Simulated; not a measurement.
# Ag2, PBE: a self-consistent calculation at fixed positions

Program: an electronic-structure code (development build), plane waves with its own PAW datasets. The system is an isolated atom, molecule or cluster in a periodic box.

## Input

Lengths are in Å, energies in eV and positions fractional. Keys for the starting density, mixing and convergence are left out.

```yaml
crystal:
  lattice:
    - [14.044568, 0.0, 0.0]
    - [0.0, 11.975862, 0.0]
    - [0.0, 0.0, 11.305302]
  atoms:
    - { symbol: Ag, position: [0.252787, 0.24618, 0.803821] }
    - { symbol: Ag, position: [0.514782, 0.247733, 0.770767] }
kpoints:
  mp_grid: { grid: [1, 1, 1], shift: [0.0, 0.0, 0.0] }
magnetization:
  spin_polarized: false
scf:
  occupations: { method: gaussian, width: 0.0805 }
  lower_state_search: "off"
hamiltonian:
  pseudopotentials: { kind: paw }
  xc: pbe
basis:
  ecutwfc: 420
```

## Result

- Free energy: -15176.7362 eV per cell, -7588.3681 eV per atom (its zero depends on the PAW datasets)
- Energy extrapolated to zero smearing: -15176.7362 eV per cell
- Valence electrons: 38
- k-points at the start of the run: 1
- Spin: not polarised

Electrons near each atom are the smooth valence density's integral over a sphere (radii in Å: Ag 1.40). The spheres may overlap, only waves up to 11 Å⁻¹ are summed, and the values aren't ionic charges.

| Atom | Electrons |
|---|---|
| Ag 1 | 17.77 |
| Ag 2 | 17.77 |

Long-wave Fourier components of the smooth valence density, as its integral over the cell times exp(-iG·r), in electrons:

| h k l | d, Å | Re | Im |
|---|---|---|---|
| 1 0 0 | 14.045 | -18.9 | -16.9 |
| 0 1 0 | 11.976 | 0.70 | -36.9 |
| 0 0 1 | 11.305 | 8.49 | 35.5 |
| 1 1 0 | 9.113 | -16.7 | 17.9 |
| 1 -1 0 | 9.113 | 16.2 | -18.8 |
| 1 0 1 | 8.807 | 12.9 | -23.9 |
| 1 0 -1 | 8.807 | -17.8 | 12.4 |
| 0 1 1 | 8.221 | 34.7 | -7.59 |
| 0 1 -1 | 8.221 | -34.3 | -8.89 |
| 1 1 1 | 7.095 | -22.8 | -12.9 |
| 1 1 -1 | 7.095 | 11.6 | 17.4 |
| 1 -1 1 | 7.095 | 23.5 | 12.1 |
| 1 -1 -1 | 7.095 | -12.4 | -17.2 |
| 2 0 0 | 7.022 | -0.26 | -2.38 |

This state isn't known to be the ground state.
